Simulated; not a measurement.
# SrHg2As2, a composed functional: a self-consistent calculation at fixed positions

Program: an electronic-structure code (development build), plane waves with its own PAW datasets. The cell is a known structure type with other elements put in, then strained and with its atoms displaced. It was generated, and needn't be a real material.

## Input

Lengths are in Å, energies in eV and positions fractional. Keys for the starting density, mixing and convergence are left out.

```yaml
crystal:
  lattice:
    - [-3.148049, 3.131231, 0.009288]
    - [-0.058231, 3.093059, 6.788278]
    - [2.955185, 2.936241, 0.043948]
  atoms:
    - { symbol: Sr, position: [0.993189, 0.029851, 0.003975] }
    - { symbol: Hg, position: [0.798121, 0.482885, 0.226444] }
    - { symbol: Hg, position: [0.24873, 0.512312, 0.724034] }
    - { symbol: As, position: [0.631907, 0.717764, 0.621719] }
    - { symbol: As, position: [0.329518, 0.272691, 0.345833] }
kpoints:
  mp_grid: { grid: [4, 3, 5], shift: [0.0, 0.0, 0.5] }
magnetization:
  spin_polarized: false
scf:
  occupations: { method: fermi_dirac }
  lower_state_search: "off"
hamiltonian:
  pseudopotentials: { kind: paw }
  xc: { exchange: { rpw86: 0.45, b88: 0.55 }, correlation: pbe }
basis:
  ecutwfc: 420
```

## Result

- Free energy: -41067.4774 eV per cell, -8213.4955 eV per atom (its zero depends on the PAW datasets)
- Energy extrapolated to zero smearing: -41067.4533 eV per cell
- Valence electrons: 80
- k-points at the start of the run: 31
- Spin: not polarised

Electrons near each atom are the smooth valence density's integral over a sphere (radii in Å: Sr 1.40, Hg 1.40, As 1.40). The spheres may overlap, only waves up to 11 Å⁻¹ are summed, and the values aren't ionic charges.

| Atom | Electrons |
|---|---|
| Sr 1 | 7.95 |
| Hg 2 | 18.87 |
| Hg 3 | 18.81 |
| As 4 | 14.17 |
| As 5 | 14.29 |

Long-wave Fourier components of the smooth valence density, as its integral over the cell times exp(-iG·r), in electrons:

| h k l | d, Å | Re | Im |
|---|---|---|---|
| 0 1 0 | 6.761 | -32.6 | -2.22 |
| 1 1 0 | 4.224 | -12.5 | -3.25 |
| 1 0 0 | 4.213 | -3.03 | -2.19 |
| 0 1 1 | 4.004 | -11.7 | -3.73 |
| 0 0 1 | 3.958 | -9.45 | -1.76 |
| 0 2 0 | 3.380 | 11.2 | -2.37 |
| 1 2 0 | 3.170 | 20.6 | 1.54 |
| 1 -1 0 | 3.156 | 17.1 | 3.83 |
| 0 2 1 | 3.091 | 26.4 | 1.86 |
| 1 0 -1 | 3.047 | 1.07 | 8.20 |
| 1 1 1 | 3.029 | -0.98 | 3.71 |
| 0 1 -1 | 3.028 | 24.5 | -2.35 |
| 1 -1 -1 | 2.791 | 20.9 | -5.97 |
| 1 2 1 | 2.783 | 25.5 | -1.07 |

This state isn't known to be the ground state.
